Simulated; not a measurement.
# Mo2Co2Sr4O12, PBE +U: a self-consistent calculation at fixed positions

Program: an electronic-structure code (development build), plane waves with its own PAW datasets. The cell is a known structure type with other elements put in, at an estimated volume. It was generated, and needn't be a real material.

## Input

Lengths are in Å, energies in eV and positions fractional. Keys for the starting density, mixing and convergence are left out.

```yaml
crystal:
  lattice:
    - [3.91434219, 3.91434219, 7.82868439]
    - [-3.91434219, 3.91434219, 0.0]
    - [3.91434219, 3.91434219, 0.0]
  atoms:
    - { symbol: Mo, position: [0.0, 0.0, 0.0], spin: 2.0 }
    - { symbol: Mo, position: [0.5, 0.5, 0.0], spin: 2.0 }
    - { symbol: Co, position: [0.0, 0.5, 0.5], spin: 3.0 }
    - { symbol: Co, position: [0.5, 0.0, 0.5], spin: -3.0 }
    - { symbol: Sr, position: [0.25, 0.0, 0.25], spin: 0.0 }
    - { symbol: Sr, position: [0.75, 0.5, 0.25], spin: 0.0 }
    - { symbol: Sr, position: [0.25, 0.5, 0.75], spin: 0.0 }
    - { symbol: Sr, position: [0.75, 0.0, 0.75], spin: 0.0 }
    - { symbol: O, position: [0.0, 0.75, 0.25], spin: 0.0 }
    - { symbol: O, position: [0.5, 0.25, 0.25], spin: 0.0 }
    - { symbol: O, position: [0.0, 0.25, 0.25], spin: 0.0 }
    - { symbol: O, position: [0.5, 0.75, 0.25], spin: 0.0 }
    - { symbol: O, position: [0.0, 0.25, 0.75], spin: 0.0 }
    - { symbol: O, position: [0.5, 0.75, 0.75], spin: 0.0 }
    - { symbol: O, position: [0.0, 0.75, 0.75], spin: 0.0 }
    - { symbol: O, position: [0.5, 0.25, 0.75], spin: 0.0 }
    - { symbol: O, position: [0.25, 0.0, 0.75], spin: 0.0 }
    - { symbol: O, position: [0.75, 0.5, 0.75], spin: 0.0 }
    - { symbol: O, position: [0.25, 0.5, 0.25], spin: 0.0 }
    - { symbol: O, position: [0.75, 0.0, 0.25], spin: 0.0 }
kpoints:
  mp_grid: { grid: [3, 3, 4], shift: [0.5, 0.0, 0.5] }
magnetization:
  spin_polarized: true
scf:
  occupations: { method: gaussian, width: 0.0245 }
hamiltonian:
  pseudopotentials: { kind: paw }
  xc: pbe
  hubbard:
    projectors: all-electron-ortho-atomic
    sites:
      - { species: Co, l: d, u_eff: 5.65 }
      - { species: Mo, l: d, u_eff: 0.85 }
basis:
  ecutwfc: 420
```

## Result

- Free energy: -41158.8237 eV per cell, -2057.9412 eV per atom (its zero depends on the PAW datasets)
- Energy extrapolated to zero smearing: -41158.8237 eV per cell
- Valence electrons: 174
- k-points at the start of the run: 18 (the crystal's symmetry wasn't imposed)
- Spin: collinear
- Total spin moment of the cell: about 0.0 μB

Electrons near each atom are the smooth valence density's integral over a sphere (radii in Å: Mo 1.40, Co 1.39, Sr 1.40, O 0.95). The spheres may overlap, only waves up to 11 Å⁻¹ are summed, and the values aren't ionic charges. The spin moments are the program's own, from other spheres that don't overlap.

| Atom | Electrons | Spin moment, μB |
|---|---|---|
| Mo 1 | 13.46 | 0.01 |
| Mo 2 | 13.46 | -0.01 |
| Co 3 | 17.36 | 2.54 |
| Co 4 | 17.36 | -2.54 |
| Sr 5 | 8.04 | 0.00 |
| Sr 6 | 8.04 | 0.00 |
| Sr 7 | 8.04 | 0.00 |
| Sr 8 | 8.04 | 0.00 |
| O 9 | 5.74 | 0.04 |
| O 10 | 5.74 | -0.04 |
| O 11 | 5.74 | 0.04 |
| O 12 | 5.74 | -0.04 |
| O 13 | 5.74 | 0.04 |
| O 14 | 5.74 | -0.04 |
| O 15 | 5.74 | 0.04 |
| O 16 | 5.74 | -0.04 |
| O 17 | 5.74 | -0.04 |
| O 18 | 5.74 | 0.04 |
| O 19 | 5.74 | 0.04 |
| O 20 | 5.74 | -0.04 |

Long-wave Fourier components of the smooth valence density, as its integral over the cell times exp(-iG·r), in electrons:

| h k l | d, Å | Re | Im |
|---|---|---|---|
| 0 0 1 | 4.520 | -8.58 | 0.00 |
| 1 1 0 | 4.520 | -8.58 | 0.00 |
| 1 -1 0 | 4.520 | -8.56 | 0.00 |
| 2 0 1 | 4.520 | -8.56 | 0.00 |
| 2 0 0 | 3.914 | 42.8 | 0.00 |
| 1 1 1 | 3.914 | 42.8 | 0.00 |
| 1 -1 1 | 3.914 | 42.8 | 0.00 |
| 0 1 1 | 3.501 | -0.03 | 0.00 |
| 2 1 1 | 3.501 | 0.03 | 0.00 |
| 2 1 0 | 3.196 | -0.03 | 0.00 |
| 1 0 -1 | 3.196 | 0.03 | 0.00 |
| 1 1 -1 | 2.768 | 37.3 | 0.00 |
| 1 -1 -1 | 2.768 | 37.2 | 0.00 |
| 3 1 1 | 2.768 | 37.2 | 0.00 |

This state isn't known to be the ground state.
